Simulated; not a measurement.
# Cu2F8Na4, PBEsol: a self-consistent calculation at fixed positions

Program: an electronic-structure code (development build), plane waves with its own PAW datasets. The cell is strained, with displaced atoms. It was generated, and needn't be a real material.

## Input

Lengths are in Å, energies in eV and positions fractional. Keys for the starting density, mixing and convergence are left out.

```yaml
crystal:
  lattice:
    - [3.31506, -0.0063, 0.027531]
    - [-0.018069, 9.5016, -0.056917]
    - [-0.20015, -0.033587, 5.510683]
  atoms:
    - { symbol: Cu, position: [0.013122, 0.9976, 0.004937] }
    - { symbol: Cu, position: [0.002191, 0.504784, 0.50677] }
    - { symbol: F, position: [0.557298, 0.450056, 0.286518] }
    - { symbol: F, position: [0.414451, 0.952841, 0.235521] }
    - { symbol: F, position: [0.41921, 0.546529, 0.722713] }
    - { symbol: F, position: [0.565421, 0.051717, 0.762231] }
    - { symbol: Na, position: [0.514847, 0.173678, 0.428782] }
    - { symbol: Na, position: [0.468501, 0.682534, 0.091793] }
    - { symbol: Na, position: [0.501991, 0.816122, 0.569896] }
    - { symbol: Na, position: [0.515537, 0.319481, 0.920443] }
    - { symbol: F, position: [0.999906, 0.190772, 0.130852] }
    - { symbol: F, position: [0.005093, 0.672771, 0.366856] }
    - { symbol: F, position: [0.015934, 0.812619, 0.88617] }
    - { symbol: F, position: [0.008172, 0.304137, 0.617657] }
kpoints:
  mp_grid: { grid: [5, 2, 3], shift: [0.5, 0.5, 0.0] }
magnetization:
  spin_polarized: false
scf:
  occupations: { method: fermi_dirac }
  lower_state_search: "off"
hamiltonian:
  pseudopotentials: { kind: paw }
  xc: pbesol
basis:
  ecutwfc: 420
```

## Result

- Free energy: -25492.3247 eV per cell, -1820.8803 eV per atom (its zero depends on the PAW datasets)
- Energy extrapolated to zero smearing: -25492.1845 eV per cell
- Valence electrons: 130
- k-points at the start of the run: 15
- Spin: not polarised

Electrons near each atom are the smooth valence density's integral over a sphere (radii in Å: Cu 1.40, F 0.96, Na 1.40). The spheres may overlap, only waves up to 11 Å⁻¹ are summed, and the values aren't ionic charges.

| Atom | Electrons |
|---|---|
| Cu 1 | 18.99 |
| Cu 2 | 19.33 |
| F 3 | 6.68 |
| F 4 | 6.70 |
| F 5 | 6.70 |
| F 6 | 6.67 |
| Na 7 | 8.45 |
| Na 8 | 8.41 |
| Na 9 | 8.30 |
| Na 10 | 8.33 |
| F 11 | 6.70 |
| F 12 | 6.76 |
| F 13 | 6.72 |
| F 14 | 6.69 |

Long-wave Fourier components of the smooth valence density, as the integral over the cell of the density times exp(-iG·r), in electrons:

| h k l | d, Å | Re | Im |
|---|---|---|---|
| 0 1 0 | 9.501 | -0.10 | 0.24 |
| 0 0 1 | 5.512 | -2.05 | -1.26 |
| 0 1 -1 | 4.793 | 31.1 | 1.29 |
| 0 2 0 | 4.750 | 16.8 | -2.14 |
| 0 1 1 | 4.743 | 33.7 | -0.16 |
| 0 2 -1 | 3.620 | 7.04 | 2.86 |
| 0 2 1 | 3.577 | -10.1 | 3.07 |
| 1 0 0 | 3.314 | 4.75 | -3.88 |
| 0 3 0 | 3.167 | -0.12 | 2.64 |
| 1 -1 0 | 3.133 | -6.12 | -0.89 |
| 1 1 0 | 3.125 | 5.30 | 0.22 |
| 1 0 -1 | 2.876 | 2.81 | -2.00 |
| 1 0 1 | 2.806 | 1.08 | -2.50 |
| 0 3 -1 | 2.760 | 37.3 | 1.52 |

This state isn't known to be the ground state.
